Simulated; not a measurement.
# Be8Mn4, PBE +U: a self-consistent calculation at fixed positions

Program: an electronic-structure code (development build), plane waves with its own PAW datasets. The cell is a known structure type with other elements put in, at an estimated volume. It was generated, and needn't be a real material.

## Input

Lengths are in Å, energies in eV and positions fractional. Keys for the starting density, mixing and convergence are left out.

```yaml
crystal:
  lattice:
    - [4.342134, 0.0, 0.0]
    - [-2.171067, 3.760403, 0.0]
    - [0.0, 0.0, 7.064812]
  atoms:
    - { symbol: Be, position: [0.83031, 0.66062, 0.25] }
    - { symbol: Be, position: [0.16969, 0.83031, 0.75] }
    - { symbol: Be, position: [0.33938, 0.16969, 0.25] }
    - { symbol: Be, position: [0.16969, 0.33938, 0.75] }
    - { symbol: Be, position: [0.83031, 0.16969, 0.25] }
    - { symbol: Be, position: [0.66062, 0.83031, 0.75] }
    - { symbol: Be, position: [0.0, 0.0, 0.0] }
    - { symbol: Be, position: [0.0, 0.0, 0.5] }
    - { symbol: Mn, position: [0.3333, 0.6667, 0.06161] }
    - { symbol: Mn, position: [0.6666, 0.3333, 0.56161] }
    - { symbol: Mn, position: [0.3333, 0.6667, 0.43839] }
    - { symbol: Mn, position: [0.6667, 0.3334, 0.93839] }
kpoints:
  mp_grid: { grid: [5, 5, 3], shift: [0.0, 0.0, 0.5] }
magnetization:
  spin_polarized: false
scf:
  occupations: { method: cold, width: 0.0307 }
  lower_state_search: "off"
hamiltonian:
  pseudopotentials: { kind: paw }
  xc: pbe
  hubbard:
    projectors: all-electron-ortho-atomic
    sites: [{ species: Mn, l: d, u: 2.73, j: 0.43 }]
basis:
  ecutwfc: 420
```

## Result

- Free energy: -16328.5848 eV per cell, -1360.7154 eV per atom (its zero depends on the PAW datasets)
- Energy extrapolated to zero smearing: -16328.5846 eV per cell
- Valence electrons: 76
- k-points at the start of the run: 24
- Spin: not polarised

Electrons near each atom are the smooth valence density's integral over a sphere (radii in Å: Be 1.31, Mn 1.40). The spheres may overlap, only waves up to 11 Å⁻¹ are summed, and the values aren't ionic charges.

| Atom | Electrons |
|---|---|
| Be 1 | 2.36 |
| Be 2 | 2.36 |
| Be 3 | 2.36 |
| Be 4 | 2.36 |
| Be 5 | 2.36 |
| Be 6 | 2.36 |
| Be 7 | 2.33 |
| Be 8 | 2.33 |
| Mn 9 | 14.65 |
| Mn 10 | 14.65 |
| Mn 11 | 14.65 |
| Mn 12 | 14.65 |

Eigenvalues of the Hubbard occupation matrices (for one spin):

- Mn 9 3d: 0.56 0.56 0.66 0.67 0.67
- Mn 10 3d: 0.56 0.56 0.66 0.67 0.67
- Mn 11 3d: 0.56 0.56 0.66 0.67 0.67
- Mn 12 3d: 0.56 0.56 0.66 0.67 0.67

Long-wave Fourier components of the smooth valence density, as its integral over the cell times exp(-iG·r), in electrons:

| h k l | d, Å | Re | Im |
|---|---|---|---|
| 0 1 0 | 3.760 | -20.7 | 0.00 |
| 1 0 0 | 3.760 | -20.7 | 0.00 |
| 1 -1 0 | 3.760 | -20.7 | -0.01 |
| 0 0 2 | 3.532 | 29.1 | 0.00 |
| 1 0 1 | 3.320 | -13.0 | 0.00 |
| 1 0 -1 | 3.320 | 13.0 | 0.01 |
| 0 1 1 | 3.320 | 13.0 | 0.00 |
| 0 1 -1 | 3.320 | -13.0 | 0.01 |
| 1 -1 1 | 3.320 | 13.0 | 0.00 |
| 1 -1 -1 | 3.320 | -13.0 | 0.00 |
| 0 1 2 | 2.575 | -12.9 | 0.00 |
| 0 1 -2 | 2.575 | -12.9 | 0.01 |
| 1 0 2 | 2.575 | -12.9 | 0.00 |
| 1 0 -2 | 2.575 | -12.9 | -0.01 |

This state isn't known to be the ground state.
